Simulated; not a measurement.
# PbPdY, a composed functional: a self-consistent calculation at fixed positions

Program: an electronic-structure code (development build), plane waves with its own PAW datasets. The cell is a crystal's, with a point defect. It was generated, and needn't be a real material.

## Input

Lengths are in Å, energies in eV and positions fractional. Keys for the starting density, mixing and convergence are left out.

```yaml
crystal:
  lattice:
    - [0.010787, 3.303162, 3.319088]
    - [3.322057, 0.005202, 3.324673]
    - [3.325011, 3.3117, 0.002248]
  atoms:
    - { symbol: Pb, position: [0.985599, 0.992402, 0.008365] }
    - { symbol: Pd, position: [0.853786, 0.737425, 0.677522] }
    - { symbol: "Y", position: [0.534055, 0.517578, 0.42132] }
kpoints:
  mp_grid: { grid: [3, 3, 3], shift: [0, 0, 0] }
magnetization:
  spin_polarized: false
scf:
  occupations: { method: gaussian, width: 0.0224 }
hamiltonian:
  pseudopotentials: { kind: paw }
  xc: { preset: r2scan0, exx: 0.382 }
basis:
  ecutwfc: 500
```

## Result

The hybrid ran on the mesh above. Its free energy and density were then corrected to a 5×5×5 mesh, by adding the change that an r2SCAN run showed between the two meshes.

- Free energy: -22762.4373 eV per cell, -7587.4791 eV per atom (its zero depends on the PAW datasets)
- Valence electrons: 43
- k-points at the start of the run: 14
- Spin: not polarised

Electrons near each atom are the smooth valence density's integral over a sphere (radii in Å: Pb 1.40, Pd 1.40, Y 1.40). The spheres may overlap, only waves up to 11 Å⁻¹ are summed, and the values aren't ionic charges.

| Atom | Electrons |
|---|---|
| Pb 1 | 12.25 |
| Pd 2 | 17.61 |
| Y 3 | 8.81 |

Long-wave Fourier components of the smooth valence density, as its integral over the cell times exp(-iG·r), in electrons:

| h k l | d, Å | Re | Im |
|---|---|---|---|
| 1 1 1 | 3.834 | 1.19 | -14.0 |
| 0 0 1 | 3.831 | -2.50 | 8.74 |
| 0 1 0 | 3.826 | 1.69 | 14.9 |
| 1 0 0 | 3.818 | 11.3 | 13.1 |
| 1 1 0 | 3.321 | 3.06 | 6.17 |
| 0 1 1 | 3.318 | 2.75 | -4.33 |
| 1 0 1 | 3.305 | 1.39 | 4.36 |
| 1 2 1 | 2.350 | 18.4 | 0.60 |
| 1 1 2 | 2.346 | 17.1 | 5.54 |
| 1 0 -1 | 2.344 | 12.3 | -9.81 |
| 0 1 -1 | 2.344 | 17.0 | -4.96 |
| 2 1 1 | 2.341 | 15.7 | -5.57 |
| 1 -1 0 | 2.337 | 15.9 | -6.24 |
| 1 2 2 | 2.004 | -1.25 | 5.57 |

This state isn't known to be the ground state.
